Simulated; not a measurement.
# SnCs2Cl6, a composed functional: a self-consistent calculation at fixed positions

Program: an electronic-structure code (development build), plane waves with its own PAW datasets. The cell is a slab in vacuum. It was generated, and needn't be a real material.

## Input

Lengths are in Å, energies in eV and positions fractional. Keys for the starting density, mixing and convergence are left out.

```yaml
crystal:
  lattice:
    - [7.102702, 0.0, 0.0]
    - [-3.634813, -6.285665, 0.0]
    - [0.0, 0.0, 15.060183]
  atoms:
    - { symbol: Sn, position: [0.253704, 0.664486, 0.342509] }
    - { symbol: Cs, position: [0.293028, 0.6705, 0.057066] }
    - { symbol: Cs, position: [0.945452, 0.034688, 0.248528] }
    - { symbol: Cl, position: [0.274623, 0.196731, 0.038989] }
    - { symbol: Cl, position: [0.808684, 0.201079, 0.052612] }
    - { symbol: Cl, position: [0.977384, 0.54989, 0.241807] }
    - { symbol: Cl, position: [0.434385, 0.510497, 0.255028] }
    - { symbol: Cl, position: [0.422291, 0.987345, 0.237298] }
    - { symbol: Cl, position: [0.75935, 0.706044, 0.035691] }
kpoints:
  mp_grid: { grid: [3, 3, 1], shift: [0.0, 0.0, 0.0] }
magnetization:
  spin_polarized: false
scf:
  occupations: { method: fermi_dirac }
  lower_state_search: "off"
hamiltonian:
  pseudopotentials: { kind: paw }
  xc: { exchange: { slater: 0.28, rpbe: 0.72 }, correlation: pbe }
basis:
  ecutwfc: 420
```

## Result

- Free energy: -23612.1823 eV per cell, -2623.5758 eV per atom (its zero depends on the PAW datasets)
- Energy extrapolated to zero smearing: -23612.0404 eV per cell
- Valence electrons: 74
- k-points at the start of the run: 5
- Spin: not polarised

Electrons near each atom are the smooth valence density's integral over a sphere (radii in Å: Sn 1.40, Cs 1.40, Cl 1.28). The spheres may overlap, only waves up to 11 Å⁻¹ are summed, and the values aren't ionic charges.

| Atom | Electrons |
|---|---|
| Sn 1 | 12.25 |
| Cs 2 | 6.70 |
| Cs 3 | 6.69 |
| Cl 4 | 5.96 |
| Cl 5 | 5.97 |
| Cl 6 | 6.28 |
| Cl 7 | 6.20 |
| Cl 8 | 6.18 |
| Cl 9 | 5.98 |

Long-wave Fourier components of the smooth valence density, as the integral over the cell of the density times exp(-iG·r), in electrons:

| h k l | d, Å | Re | Im |
|---|---|---|---|
| 0 0 1 | 15.060 | 21.2 | -48.7 |
| 0 0 2 | 7.530 | -9.38 | -4.40 |
| 0 1 0 | 6.286 | -6.39 | 11.7 |
| 1 -1 0 | 6.219 | -8.50 | 11.1 |
| 1 0 0 | 6.149 | 0.76 | -14.7 |
| 0 1 1 | 5.801 | 12.6 | -0.57 |
| 0 1 -1 | 5.801 | -6.84 | -10.1 |
| 1 -1 1 | 5.748 | 14.4 | 8.25 |
| 1 -1 -1 | 5.748 | -1.50 | -9.57 |
| 1 0 1 | 5.692 | -12.1 | 5.03 |
| 1 0 -1 | 5.692 | 12.5 | 6.68 |
| 0 0 3 | 5.020 | 23.2 | 3.51 |
| 0 1 2 | 4.825 | -7.01 | -10.4 |
| 0 1 -2 | 4.825 | 9.67 | 0.31 |

This state isn't known to be the ground state.
